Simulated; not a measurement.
# Tb6C3B2Br3, PBE: a self-consistent calculation at fixed positions

Program: an electronic-structure code (development build), plane waves with its own PAW datasets. The cell is disordered. It was generated, and needn't be a real material.

## Input

Lengths are in Å, energies in eV and positions fractional. Keys for the starting density, mixing and convergence are left out.

```yaml
crystal:
  lattice:
    - [5.337111, 0.7252, 4.395889]
    - [-1.373139, 7.229248, 0.226362]
    - [-0.999689, -1.132166, 6.628799]
  atoms:
    - { symbol: Tb, position: [0.512765, 0.651486, 0.167232] }
    - { symbol: Tb, position: [0.009462, 0.490584, 0.779057] }
    - { symbol: Tb, position: [0.671123, 0.026892, 0.345326] }
    - { symbol: Tb, position: [0.117433, 0.264191, 0.243117] }
    - { symbol: C, position: [0.798649, 0.432623, 0.212227] }
    - { symbol: B, position: [0.64032, 0.415123, 0.569226] }
    - { symbol: B, position: [0.104344, 0.131829, 0.605244] }
    - { symbol: Br, position: [0.325544, 0.680564, 0.877853] }
    - { symbol: Br, position: [0.230707, 0.8763, 0.664916] }
    - { symbol: Br, position: [0.420667, 0.34507, 0.417233] }
    - { symbol: Tb, position: [0.639671, 0.168953, 0.84419] }
    - { symbol: Tb, position: [0.968279, 0.708028, 0.391702] }
    - { symbol: C, position: [0.87673, 0.924974, 0.903058] }
    - { symbol: C, position: [0.937387, 0.187825, 0.9805] }
kpoints:
  mp_grid: { grid: [3, 3, 3], shift: [0.0, 0.5, 0.0] }
magnetization:
  spin_polarized: false
scf:
  occupations: { method: fermi_dirac }
  lower_state_search: "off"
hamiltonian:
  pseudopotentials: { kind: paw }
  xc: pbe
basis:
  ecutwfc: 420
```

## Result

- Free energy: -69037.5733 eV per cell, -4931.2552 eV per atom (its zero depends on the PAW datasets)
- Energy extrapolated to zero smearing: -69035.2443 eV per cell
- Valence electrons: 153
- k-points at the start of the run: 14
- Spin: not polarised

Electrons near each atom are the smooth valence density's integral over a sphere (radii in Å: Tb 1.40, C 1.06, B 1.15, Br 1.40). The spheres may overlap, only waves up to 11 Å⁻¹ are summed, and the values aren't ionic charges.

| Atom | Electrons |
|---|---|
| Tb 1 | 16.93 |
| Tb 2 | 16.96 |
| Tb 3 | 16.97 |
| Tb 4 | 16.93 |
| C 5 | 3.38 |
| B 6 | 2.35 |
| B 7 | 2.39 |
| Br 8 | 6.23 |
| Br 9 | 6.29 |
| Br 10 | 6.30 |
| Tb 11 | 16.91 |
| Tb 12 | 16.88 |
| C 13 | 3.35 |
| C 14 | 3.39 |

Long-wave Fourier components of the smooth valence density, as its integral over the cell times exp(-iG·r), in electrons:

| h k l | d, Å | Re | Im |
|---|---|---|---|
| 0 1 0 | 7.316 | -8.66 | -7.34 |
| 1 0 0 | 6.071 | 10.6 | 14.2 |
| 1 0 1 | 5.908 | -7.84 | 9.81 |
| 0 0 1 | 5.905 | -1.57 | -17.2 |
| 0 1 -1 | 4.863 | -12.2 | -4.80 |
| 1 -1 1 | 4.777 | 15.7 | -15.9 |
| 1 1 0 | 4.754 | -9.49 | 14.9 |
| 1 -1 0 | 4.594 | -19.3 | 17.4 |
| 1 1 1 | 4.435 | 3.10 | -8.02 |
| 0 1 1 | 4.367 | 0.70 | -8.62 |
| 0 2 0 | 3.658 | -11.7 | -24.5 |
| 2 0 1 | 3.474 | -4.75 | -5.79 |
| 1 0 -1 | 3.472 | -10.6 | -5.30 |
| 1 0 2 | 3.380 | -27.0 | 12.7 |

This state isn't known to be the ground state.
